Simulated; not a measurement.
# SNd, a composed functional: a self-consistent calculation at fixed positions

Program: an electronic-structure code (development build), plane waves with its own PAW datasets. The cell is disordered. It was generated, and needn't be a real material.

## Input

Lengths are in Å, energies in eV and positions fractional. Keys for the starting density, mixing and convergence are left out.

```yaml
crystal:
  lattice:
    - [3.355369, -0.145194, 0.277811]
    - [1.306379, 3.441602, -0.240753]
    - [-0.285694, -0.864222, 4.380665]
  atoms:
    - { symbol: S, position: [0.195653, 0.778169, 0.604523] }
    - { symbol: Nd, position: [0.756011, 0.537558, 0.041112] }
kpoints:
  mp_grid: { grid: [6, 5, 4], shift: [0.5, 0.0, 0.0] }
magnetization:
  spin_polarized: false
scf:
  occupations: { method: gaussian, width: 0.1071 }
  lower_state_search: standard
hamiltonian:
  pseudopotentials: { kind: paw }
  xc: { exchange: r2scan, correlation: pbesol }
basis:
  ecutwfc: 500
```

## Result

- Free energy: -8264.9476 eV per cell, -4132.4738 eV per atom (its zero depends on the PAW datasets)
- Energy extrapolated to zero smearing: -8264.9073 eV per cell
- Valence electrons: 20
- k-points at the start of the run: 60
- Spin: not polarised

Electrons near each atom are the smooth valence density's integral over a sphere (radii in Å: S 1.32, Nd 1.40). The spheres may overlap, only waves up to 11 Å⁻¹ are summed, and the values aren't ionic charges.

| Atom | Electrons |
|---|---|
| S 1 | 5.43 |
| Nd 2 | 11.58 |

Long-wave Fourier components of the smooth valence density, as its integral over the cell times exp(-iG·r), in electrons:

| h k l | d, Å | Re | Im |
|---|---|---|---|
| 0 0 1 | 4.282 | 5.63 | 0.25 |
| 0 1 0 | 3.362 | -6.76 | 4.96 |
| 1 0 0 | 3.185 | 1.28 | 4.20 |
| 0 1 -1 | 3.117 | -5.60 | -2.72 |
| 1 1 0 | 2.815 | 0.71 | -5.44 |
| 1 0 1 | 2.712 | 2.35 | 7.56 |
| 1 1 -1 | 2.517 | -1.28 | -6.42 |
| 1 0 -1 | 2.424 | -2.37 | 5.56 |
| 0 1 1 | 2.337 | -5.02 | 1.25 |
| 1 1 1 | 2.216 | -3.10 | -2.94 |
| 0 0 2 | 2.141 | 3.60 | -2.87 |
| 0 1 -2 | 2.102 | -4.34 | -0.69 |
| 1 -1 1 | 2.020 | 0.55 | -3.42 |
| 1 -1 0 | 2.009 | -0.01 | -3.58 |

This state isn't known to be the ground state.
